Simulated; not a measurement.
# Mg2Pb2Li4, r2SCAN: a self-consistent calculation at fixed positions

Program: an electronic-structure code (development build), plane waves with its own PAW datasets. The cell is a slab in vacuum. It was generated, and needn't be a real material.

## Input

Lengths are in Å, energies in eV and positions fractional. Keys for the starting density, mixing and convergence are left out.

```yaml
crystal:
  lattice:
    - [4.704847, 0.0, 0.0]
    - [-2.200475, 4.17515, 0.0]
    - [0.0, 0.0, 24.03340165]
  atoms:
    - { symbol: Mg, position: [0.90243, 0.076433, 0.39038157] }
    - { symbol: Mg, position: [0.495288, 0.399076, 0.55101785] }
    - { symbol: Pb, position: [0.139531, 0.762523, 0.47539357] }
    - { symbol: Pb, position: [0.834189, 0.026139, 0.64632556] }
    - { symbol: Li, position: [0.564083, 0.432868, 0.43060939] }
    - { symbol: Li, position: [0.061552, 0.700235, 0.59520037] }
    - { symbol: Li, position: [0.201994, 0.757183, 0.35367445] }
    - { symbol: Li, position: [0.83567, 0.061078, 0.51613139] }
kpoints:
  mp_grid: { grid: [4, 4, 1], shift: [0.5, 0.5, 0.0] }
magnetization:
  spin_polarized: false
scf:
  occupations: { method: fermi_dirac, width: 0.0107 }
  lower_state_search: "off"
hamiltonian:
  pseudopotentials: { kind: paw }
  xc: r2scan
efield:
  axis: 3
  dipole_correction: true
  amplitude: -0.233
basis:
  ecutwfc: 500
```

## Result

- Free energy: -28514.3325 eV per cell, -3564.2916 eV per atom (its zero depends on the PAW datasets)
- Energy extrapolated to zero smearing: -28514.3324 eV per cell
- Valence electrons: 60
- k-points at the start of the run: 8
- Spin: not polarised

Electrons near each atom are the smooth valence density's integral over a sphere (radii in Å: Mg 1.40, Pb 1.40, Li 1.40). The spheres may overlap, only waves up to 11 Å⁻¹ are summed, and the values aren't ionic charges.

| Atom | Electrons |
|---|---|
| Mg 1 | 8.84 |
| Mg 2 | 8.79 |
| Pb 3 | 12.18 |
| Pb 4 | 11.95 |
| Li 5 | 2.70 |
| Li 6 | 2.76 |
| Li 7 | 2.47 |
| Li 8 | 2.77 |

Long-wave Fourier components of the smooth valence density, as the integral over the cell of the density times exp(-iG·r), in electrons:

| h k l | d, Å | Re | Im |
|---|---|---|---|
| 0 0 1 | 24.033 | -49.0 | 4.12 |
| 0 0 2 | 12.017 | 23.8 | -3.41 |
| 0 0 3 | 8.011 | -0.74 | -1.76 |
| 0 0 4 | 6.008 | -8.33 | 6.21 |
| 0 0 5 | 4.807 | 3.82 | -5.29 |
| 0 1 0 | 4.175 | 10.6 | 2.27 |
| 1 0 0 | 4.162 | 11.6 | 5.22 |
| 0 1 1 | 4.114 | -3.57 | -1.18 |
| 0 1 -1 | 4.114 | -7.78 | -4.36 |
| 1 0 1 | 4.101 | -13.8 | -3.85 |
| 1 0 -1 | 4.101 | -2.22 | 0.40 |
| 1 -1 0 | 4.035 | 5.25 | 2.90 |
| 0 0 6 | 4.006 | 4.99 | -0.52 |
| 1 -1 1 | 3.979 | -6.35 | 4.81 |

This state isn't known to be the ground state.
